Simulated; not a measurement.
# TmPd3, PBE: a self-consistent calculation at fixed positions

Program: an electronic-structure code (development build), plane waves with its own PAW datasets. The cell is disordered. It was generated, and needn't be a real material.

## Input

Lengths are in Å, energies in eV and positions fractional. Keys for the starting density, mixing and convergence are left out.

```yaml
crystal:
  lattice:
    - [3.597877, -0.145278, -0.477127]
    - [0.151532, 4.28278, -0.598444]
    - [0.696785, 0.235152, 4.502244]
  atoms:
    - { symbol: Tm, position: [0.542977, 0.763214, 0.913995] }
    - { symbol: Pd, position: [0.706355, 0.183838, 0.494263] }
    - { symbol: Pd, position: [0.040825, 0.25567, 0.964279] }
    - { symbol: Pd, position: [0.026948, 0.67868, 0.366497] }
kpoints:
  mp_grid: { grid: [5, 4, 4], shift: [0.5, 0.5, 0.0] }
magnetization:
  spin_polarized: false
scf:
  occupations: { method: fermi_dirac }
  lower_state_search: "off"
hamiltonian:
  pseudopotentials: { kind: paw }
  xc: pbe
basis:
  ecutwfc: 420
```

## Result

- Free energy: -33831.0009 eV per cell, -8457.7502 eV per atom (its zero depends on the PAW datasets)
- Energy extrapolated to zero smearing: -33830.7635 eV per cell
- Valence electrons: 77
- k-points at the start of the run: 40
- Spin: not polarised

Electrons near each atom are the smooth valence density's integral over a sphere (radii in Å: Tm 1.40, Pd 1.40). The spheres may overlap, only waves up to 11 Å⁻¹ are summed, and the values aren't ionic charges.

| Atom | Electrons |
|---|---|
| Tm 1 | 21.03 |
| Pd 2 | 17.41 |
| Pd 3 | 17.45 |
| Pd 4 | 17.45 |

Long-wave Fourier components of the smooth valence density, as its integral over the cell times exp(-iG·r), in electrons:

| h k l | d, Å | Re | Im |
|---|---|---|---|
| 0 0 1 | 4.546 | 6.03 | 1.53 |
| 0 1 0 | 4.313 | 0.63 | 3.91 |
| 1 0 0 | 3.631 | 5.58 | 11.8 |
| 0 1 -1 | 3.263 | -2.94 | 1.45 |
| 0 1 1 | 3.010 | 1.38 | 9.94 |
| 1 0 1 | 2.866 | -8.94 | -22.1 |
| 1 0 -1 | 2.809 | -3.93 | 4.51 |
| 1 1 0 | 2.798 | -2.95 | -7.14 |
| 1 -1 0 | 2.757 | -11.8 | 18.0 |
| 1 -1 1 | 2.431 | 2.56 | 30.7 |
| 1 1 -1 | 2.422 | -27.9 | -30.6 |
| 1 1 1 | 2.345 | 3.28 | -32.3 |
| 1 -1 -1 | 2.291 | 30.1 | 17.3 |
| 0 0 2 | 2.273 | 21.9 | 24.7 |

This state isn't known to be the ground state.
